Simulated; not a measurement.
# GeN2, HSE06: a self-consistent calculation at fixed positions

Program: an electronic-structure code (development build), plane waves with its own PAW datasets. The cell is a crystal's, with a point defect. It was generated, and needn't be a real material.

## Input

Lengths are in Å, energies in eV and positions fractional. Keys for the starting density, mixing and convergence are left out.

```yaml
crystal:
  lattice:
    - [-1.981628, -0.001186, 1.982191]
    - [1.980076, -0.00132, 1.980639]
    - [-0.000134, 3.964621, -0.002506]
  atoms:
    - { symbol: Ge, position: [0.506167, 0.502134, 0.994454] }
    - { symbol: "N", position: [0.009351, 0.005128, 0.995066] }
    - { symbol: "N", position: [0.49117, 0.486252, 0.503212] }
kpoints:
  mp_grid: { grid: [5, 5, 3], shift: [0, 0, 0] }
magnetization:
  spin_polarized: false
scf:
  occupations: { method: fermi_dirac }
hamiltonian:
  pseudopotentials: { kind: paw }
  xc: hse06
basis:
  ecutwfc: 420
```

## Result

The hybrid ran on the mesh above. Its free energy and density were then corrected to a 6×6×5 mesh, by adding the change that a PBE run showed between the two meshes.

- Free energy: -5057.8471 eV per cell, -1685.9490 eV per atom (its zero depends on the PAW datasets)
- Valence electrons: 24
- k-points at the start of the run: 38
- Spin: not polarised

Electrons near each atom are the smooth valence density's integral over a sphere (radii in Å: Ge 1.40, N 1.02). The spheres may overlap, only waves up to 11 Å⁻¹ are summed, and the values aren't ionic charges.

| Atom | Electrons |
|---|---|
| Ge 1 | 13.95 |
| N 2 | 4.97 |
| N 3 | 4.50 |

Long-wave Fourier components of the smooth valence density, as its integral over the cell times exp(-iG·r), in electrons:

| h k l | d, Å | Re | Im |
|---|---|---|---|
| 0 0 1 | 3.965 | 10.9 | 0.58 |
| 1 0 0 | 2.803 | -8.97 | -0.01 |
| 0 1 0 | 2.801 | -8.98 | -0.25 |
| 1 0 -1 | 2.290 | -3.09 | 0.55 |
| 0 1 -1 | 2.288 | -3.09 | 0.49 |
| 1 0 1 | 2.288 | -3.10 | 0.04 |
| 0 1 1 | 2.287 | -3.09 | -0.03 |
| 0 0 2 | 1.982 | 11.1 | 0.56 |
| 1 1 0 | 1.981 | 11.3 | -0.29 |
| 1 -1 0 | 1.981 | 11.3 | -0.30 |
| 1 1 -1 | 1.773 | 6.68 | -1.03 |
| 1 -1 1 | 1.772 | 6.70 | 0.16 |
| 1 -1 -1 | 1.772 | 6.69 | -0.48 |
| 1 1 1 | 1.772 | 6.71 | -0.40 |

This state isn't known to be the ground state.
